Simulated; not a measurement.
# Ni2F4, HSE06: a self-consistent calculation at fixed positions

Program: an electronic-structure code (development build), plane waves with its own PAW datasets. The cell is a known structure type with other elements put in, at an estimated volume. It was generated, and needn't be a real material.

## Input

Lengths are in Å, energies in eV and positions fractional. Keys for the starting density, mixing and convergence are left out.

```yaml
crystal:
  lattice:
    - [4.463599, 0.0, 0.0]
    - [0.0, 4.414976, 0.0]
    - [-0.375001, 0.0, 3.206721]
  atoms:
    - { symbol: Ni, position: [0.0, 0.0, 0.0], spin: 2.0 }
    - { symbol: Ni, position: [0.5, 0.5, 0.5], spin: -2.0 }
    - { symbol: F, position: [0.3, 0.3, 0.044] }
    - { symbol: F, position: [0.2, 0.8, 0.456] }
    - { symbol: F, position: [0.7, 0.7, 0.956] }
    - { symbol: F, position: [0.8, 0.2, 0.544] }
kpoints:
  mp_grid: { grid: [4, 4, 6], shift: [0, 0, 0] }
magnetization:
  spin_polarized: true
scf:
  occupations: { method: fermi_dirac }
hamiltonian:
  pseudopotentials: { kind: paw }
  xc: hse06
basis:
  ecutwfc: 420
```

## Result

- Free energy: -14910.2908 eV per cell, -2485.0485 eV per atom (its zero depends on the PAW datasets)
- Energy extrapolated to zero smearing: -14910.2908 eV per cell
- Valence electrons: 64
- k-points at the start of the run: 52
- Spin: collinear
- Total spin moment of the cell: about 0.0 μB

Electrons near each atom are the smooth valence density's integral over a sphere (radii in Å: Ni 1.38, F 0.96). The spheres may overlap, only waves up to 11 Å⁻¹ are summed, and the values aren't ionic charges. The spin moments are the program's own, from other spheres that don't overlap.

| Atom | Electrons | Spin moment, μB |
|---|---|---|
| Ni 1 | 18.10 | 1.70 |
| Ni 2 | 18.10 | -1.70 |
| F 3 | 6.83 | -0.02 |
| F 4 | 6.83 | 0.02 |
| F 5 | 6.83 | -0.02 |
| F 6 | 6.83 | 0.02 |

Long-wave Fourier components of the smooth valence density, as its integral over the cell times exp(-iG·r), in electrons:

| h k l | d, Å | Re | Im |
|---|---|---|---|
| 1 1 0 | 3.128 | 29.4 | 0.00 |
| 1 -1 0 | 3.128 | 29.4 | 0.00 |
| 1 0 -1 | 2.755 | 25.1 | 0.00 |
| 0 1 1 | 2.595 | 19.0 | 0.00 |
| 0 1 -1 | 2.595 | 19.0 | 0.00 |
| 1 0 1 | 2.466 | 13.4 | 0.00 |
| 1 1 -1 | 2.337 | -17.8 | 0.00 |
| 1 -1 -1 | 2.337 | 17.8 | 0.00 |
| 2 0 0 | 2.217 | 8.34 | 0.00 |
| 0 2 0 | 2.208 | 8.34 | 0.00 |
| 1 1 1 | 2.153 | -13.7 | 0.00 |
| 1 -1 1 | 2.153 | 13.7 | 0.00 |
| 2 1 0 | 1.981 | 8.86 | 0.00 |
| 2 -1 0 | 1.981 | -8.86 | 0.00 |

This state isn't known to be the ground state.
